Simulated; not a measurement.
# Pb2Cu4, PBE: a self-consistent calculation at fixed positions

Program: an electronic-structure code (development build), plane waves with its own PAW datasets. The cell is a known structure type with other elements put in, at an estimated volume. It was generated, and needn't be a real material.

## Input

Lengths are in Å, energies in eV and positions fractional. Keys for the starting density, mixing and convergence are left out.

```yaml
crystal:
  lattice:
    - [0.0, 3.32691819, 3.32691819]
    - [6.65383639, 0.0, 6.65383639]
    - [3.32691819, 3.32691819, 0.0]
  atoms:
    - { symbol: Pb, position: [0.0, 0.0, 0.0] }
    - { symbol: Pb, position: [0.0, 0.5, 0.0] }
    - { symbol: Cu, position: [0.25, 0.125, 0.25], spin: 1, spin_axis: [0.70711, 0.70711, 0.0] }
    - { symbol: Cu, position: [0.25, 0.625, 0.25], spin: 1, spin_axis: [0.70711, 0.70711, 0.0] }
    - { symbol: Cu, position: [0.75, 0.375, 0.75], spin: 1, spin_axis: [0.70711, 0.70711, 0.0] }
    - { symbol: Cu, position: [0.75, 0.875, 0.75], spin: 1, spin_axis: [0.70711, 0.70711, 0.0] }
kpoints:
  mp_grid: { grid: [5, 3, 5], shift: [0.0, 0.5, 0.0] }
magnetization:
  noncollinear: true
  spin_orbit: false
scf:
  occupations: { method: cold, width: 0.207 }
hamiltonian:
  pseudopotentials: { kind: paw }
  xc: pbe
basis:
  ecutwfc: 420
```

## Result

- Free energy: -50310.0576 eV per cell, -8385.0096 eV per atom (its zero depends on the PAW datasets)
- Energy extrapolated to zero smearing: -50310.0684 eV per cell
- Valence electrons: 104
- k-points at the start of the run: 24
- Spin: spinor wavefunctions, with every site's spin moment under 0.01 μB

Electrons near each atom are the smooth valence density's integral over a sphere (radii in Å: Pb 1.40, Cu 1.40). The spheres may overlap, only waves up to 11 Å⁻¹ are summed, and the values aren't ionic charges.

| Atom | Electrons |
|---|---|
| Pb 1 | 11.93 |
| Pb 2 | 11.93 |
| Cu 3 | 18.09 |
| Cu 4 | 18.09 |
| Cu 5 | 18.09 |
| Cu 6 | 18.09 |

Long-wave Fourier components of the smooth valence density, as its integral over the cell times exp(-iG·r), in electrons:

| h k l | d, Å | Re | Im |
|---|---|---|---|
| 0 2 0 | 3.842 | 18.4 | 0.00 |
| 1 0 0 | 3.842 | 18.4 | 0.00 |
| 0 0 1 | 3.842 | 18.4 | 0.00 |
| 1 2 1 | 3.842 | 18.5 | 0.00 |
| 0 2 1 | 3.327 | -44.2 | 0.00 |
| 1 0 1 | 3.327 | -44.2 | 0.00 |
| 1 2 0 | 3.327 | -44.2 | 0.00 |
| 0 2 -1 | 2.353 | 62.1 | 0.00 |
| 1 -2 0 | 2.353 | 62.1 | 0.00 |
| 1 4 1 | 2.353 | 62.2 | 0.00 |
| 2 2 1 | 2.353 | 62.1 | 0.00 |
| 1 0 -1 | 2.353 | 62.1 | 0.00 |
| 1 2 2 | 2.353 | 62.1 | 0.00 |
| 0 4 1 | 2.006 | 8.49 | 0.00 |

This state isn't known to be the ground state.
